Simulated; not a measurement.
# IrCs2F6, r2SCAN: a self-consistent calculation at fixed positions

Program: an electronic-structure code (development build), plane waves with its own PAW datasets. The cell is strained, with displaced atoms. It was generated, and needn't be a real material.

## Input

Lengths are in Å, energies in eV and positions fractional. Keys for the starting density, mixing and convergence are left out.

```yaml
crystal:
  lattice:
    - [6.36879, 0.118823, 0.051876]
    - [-3.081491, 5.210908, 0.117673]
    - [0.041623, 0.133053, 5.044412]
  atoms:
    - { symbol: Ir, position: [0.944826, 0.987335, 0.502809] }
    - { symbol: Cs, position: [0.673209, 0.329618, 0.199351] }
    - { symbol: Cs, position: [0.34071, 0.677692, 0.756956] }
    - { symbol: F, position: [0.119834, 0.264762, 0.281038] }
    - { symbol: F, position: [0.746834, 0.902488, 0.285616] }
    - { symbol: F, position: [0.134652, 0.856022, 0.39318] }
    - { symbol: F, position: [0.284568, 0.15462, 0.744772] }
    - { symbol: F, position: [0.840749, 0.687444, 0.658329] }
    - { symbol: F, position: [0.845641, 0.202428, 0.678353] }
kpoints:
  mp_grid: { grid: [3, 4, 4], shift: [0.5, 0.5, 0.5] }
magnetization:
  spin_polarized: false
scf:
  occupations: { method: fermi_dirac, width: 0.0162 }
  lower_state_search: "off"
hamiltonian:
  pseudopotentials: { kind: paw }
  xc: r2scan
basis:
  ecutwfc: 500
```

## Result

- Free energy: -28177.5245 eV per cell, -3130.8361 eV per atom (its zero depends on the PAW datasets)
- Energy extrapolated to zero smearing: -28177.5133 eV per cell
- Valence electrons: 77
- k-points at the start of the run: 24
- Spin: not polarised

Electrons near each atom are the smooth valence density's integral over a sphere (radii in Å: Ir 1.40, Cs 1.40, F 0.96). The spheres may overlap, only waves up to 11 Å⁻¹ are summed, and the values aren't ionic charges.

| Atom | Electrons |
|---|---|
| Ir 1 | 18.42 |
| Cs 2 | 6.70 |
| Cs 3 | 6.70 |
| F 4 | 6.84 |
| F 5 | 7.14 |
| F 6 | 6.83 |
| F 7 | 6.68 |
| F 8 | 6.92 |
| F 9 | 6.76 |

Long-wave Fourier components of the smooth valence density, as the integral over the cell of the density times exp(-iG·r), in electrons:

| h k l | d, Å | Re | Im |
|---|---|---|---|
| 1 0 0 | 5.539 | 21.8 | 6.53 |
| 1 -1 0 | 5.358 | 17.5 | 2.79 |
| 0 1 0 | 5.262 | 20.1 | -2.26 |
| 0 0 1 | 5.038 | -25.7 | 1.83 |
| 1 0 1 | 3.805 | -15.5 | -7.21 |
| 0 1 1 | 3.740 | -17.2 | -8.73 |
| 1 -1 -1 | 3.697 | -15.8 | 1.68 |
| 1 0 -1 | 3.654 | -21.5 | -2.11 |
| 1 -1 1 | 3.644 | -9.55 | -2.81 |
| 0 1 -1 | 3.546 | -14.1 | -2.39 |
| 2 -1 0 | 3.182 | 6.09 | 3.41 |
| 1 1 0 | 3.122 | 8.24 | 2.04 |
| 1 -2 0 | 3.025 | 6.32 | 1.90 |
| 2 0 0 | 2.769 | -10.0 | 7.21 |

This state isn't known to be the ground state.
